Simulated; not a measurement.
# BaO12, a composed functional: a self-consistent calculation at fixed positions

Program: an electronic-structure code (development build), plane waves with its own PAW datasets. The system is an isolated atom, molecule or cluster in a periodic box.

## Input

Lengths are in Å, energies in eV and positions fractional. Keys for the starting density, mixing and convergence are left out.

```yaml
crystal:
  lattice:
    - [11.355442, 0.0, 0.0]
    - [0.0, 11.355442, 0.0]
    - [0.0, 0.0, 11.355442]
  atoms:
    - { symbol: Ba, position: [0.5, 0.5, 0.5] }
    - { symbol: O, position: [0.5, 0.325437629, 0.325437629] }
    - { symbol: O, position: [0.325437629, 0.5, 0.325437629] }
    - { symbol: O, position: [0.325437629, 0.325437629, 0.5] }
    - { symbol: O, position: [0.5, 0.674562371, 0.325437629] }
    - { symbol: O, position: [0.674562371, 0.5, 0.325437629] }
    - { symbol: O, position: [0.674562371, 0.674562371, 0.5] }
    - { symbol: O, position: [0.5, 0.325437629, 0.674562371] }
    - { symbol: O, position: [0.674562371, 0.5, 0.674562371] }
    - { symbol: O, position: [0.674562371, 0.325437629, 0.5] }
    - { symbol: O, position: [0.325437629, 0.5, 0.674562371] }
    - { symbol: O, position: [0.5, 0.674562371, 0.674562371] }
    - { symbol: O, position: [0.325437629, 0.674562371, 0.5] }
kpoints:
  mp_grid: { grid: [1, 1, 1], shift: [0.0, 0.0, 0.0] }
magnetization:
  spin_polarized: false
scf:
  occupations: { method: fermi_dirac }
  lower_state_search: "off"
hamiltonian:
  pseudopotentials: { kind: paw }
  xc: { exchange: { rpw86: 0.42, pbe: 0.58 }, correlation: lyp }
basis:
  ecutwfc: 420
```

## Result

- Free energy: -12753.2777 eV per cell, -981.0214 eV per atom (its zero depends on the PAW datasets)
- Energy extrapolated to zero smearing: -12752.4923 eV per cell
- Valence electrons: 82
- k-points at the start of the run: 1
- Spin: not polarised

Electrons near each atom are the smooth valence density's integral over a sphere (radii in Å: Ba 1.40, O 0.95). The spheres may overlap, only waves up to 11 Å⁻¹ are summed, and the values aren't ionic charges.

| Atom | Electrons |
|---|---|
| Ba 1 | 7.37 |
| O 2 | 5.03 |
| O 3 | 5.03 |
| O 4 | 5.03 |
| O 5 | 5.03 |
| O 6 | 5.03 |
| O 7 | 5.03 |
| O 8 | 5.03 |
| O 9 | 5.03 |
| O 10 | 5.03 |
| O 11 | 5.03 |
| O 12 | 5.03 |
| O 13 | 5.03 |

Long-wave Fourier components of the smooth valence density, as its integral over the cell times exp(-iG·r), in electrons:

| h k l | d, Å | Re | Im |
|---|---|---|---|
| 0 0 1 | 11.355 | -53.7 | 0.00 |
| 0 1 0 | 11.355 | -53.7 | 0.00 |
| 1 0 0 | 11.355 | -53.7 | 0.00 |
| 0 1 1 | 8.030 | 33.7 | 0.00 |
| 0 1 -1 | 8.030 | 33.7 | 0.00 |
| 1 0 1 | 8.030 | 33.7 | 0.00 |
| 1 0 -1 | 8.030 | 33.7 | 0.00 |
| 1 1 0 | 8.030 | 33.7 | 0.00 |
| 1 -1 0 | 8.030 | 33.7 | 0.00 |
| 1 1 1 | 6.556 | -21.4 | 0.00 |
| 1 1 -1 | 6.556 | -21.4 | 0.00 |
| 1 -1 1 | 6.556 | -21.4 | 0.00 |
| 1 -1 -1 | 6.556 | -21.4 | 0.00 |
| 0 0 2 | 5.678 | 3.37 | 0.00 |

This state isn't known to be the ground state.
